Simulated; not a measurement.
# CaF6P, a composed functional: a self-consistent calculation at fixed positions

Program: an electronic-structure code (development build), plane waves with its own PAW datasets. The cell is a known structure type with other elements put in, then strained and with its atoms displaced. It was generated, and needn't be a real material.

## Input

Lengths are in Å, energies in eV and positions fractional. Keys for the starting density, mixing and convergence are left out.

```yaml
crystal:
  lattice:
    - [0.02545, 3.70385, 3.789323]
    - [3.994698, -0.085009, 3.899782]
    - [3.902337, 3.721948, 0.007352]
  atoms:
    - { symbol: Ca, position: [0.504154, 0.492622, 0.505639] }
    - { symbol: F, position: [0.81879, 0.197008, 0.195772] }
    - { symbol: F, position: [0.195029, 0.788613, 0.205176] }
    - { symbol: F, position: [0.199066, 0.799663, 0.783886] }
    - { symbol: F, position: [0.820986, 0.192927, 0.804207] }
    - { symbol: F, position: [0.200455, 0.195854, 0.824127] }
    - { symbol: F, position: [0.831184, 0.794904, 0.173066] }
    - { symbol: P, position: [0.95743, 0.028401, 0.017556] }
kpoints:
  mp_grid: { grid: [3, 2, 3], shift: [0, 0, 0] }
magnetization:
  spin_polarized: false
scf:
  occupations: { method: fermi_dirac, width: 0.1304 }
hamiltonian:
  pseudopotentials: { kind: paw }
  xc:
    exchange: pbe
    correlation: pbe
    exx: { coeff: 0.342, omega: 0.161 }
total_charge: 1
basis:
  ecutwfc: 420
```

## Result

The hybrid ran on the mesh above. Its free energy and density were then corrected to a 4×4×4 mesh, by adding the change that a PBE run showed between the two meshes.

- Free energy: -7430.8735 eV per cell, -928.8592 eV per atom (its zero depends on the PAW datasets)
- Valence electrons: 56
- k-points at the start of the run: 10
- Spin: not polarised

Electrons near each atom are the smooth valence density's integral over a sphere (radii in Å: Ca 1.40, F 0.96, P 1.39). The spheres may overlap, only waves up to 11 Å⁻¹ are summed, and the values aren't ionic charges.

| Atom | Electrons |
|---|---|
| Ca 1 | 8.27 |
| F 2 | 7.08 |
| F 3 | 6.93 |
| F 4 | 6.83 |
| F 5 | 7.14 |
| F 6 | 6.94 |
| F 7 | 7.05 |
| P 8 | 15.26 |

Long-wave Fourier components of the smooth valence density, as its integral over the cell times exp(-iG·r), in electrons:

| h k l | d, Å | Re | Im |
|---|---|---|---|
| 0 1 0 | 4.547 | 7.15 | -0.18 |
| 1 1 1 | 4.412 | 6.34 | -0.20 |
| 0 0 1 | 4.407 | 8.54 | 0.27 |
| 1 0 0 | 4.376 | 9.87 | -0.50 |
| 0 1 1 | 3.934 | 22.9 | -0.50 |
| 1 1 0 | 3.838 | 23.8 | 0.49 |
| 1 0 1 | 3.754 | 23.4 | -0.34 |
| 1 2 1 | 2.789 | -1.10 | 0.33 |
| 1 -1 0 | 2.739 | 0.52 | 0.22 |
| 0 1 -1 | 2.720 | 0.78 | -1.12 |
| 1 0 -1 | 2.707 | 1.76 | 1.97 |
| 1 1 2 | 2.693 | -0.61 | -1.29 |
| 2 1 1 | 2.649 | 1.06 | 1.49 |
| 0 2 1 | 2.394 | -7.31 | -1.06 |

This state isn't known to be the ground state.
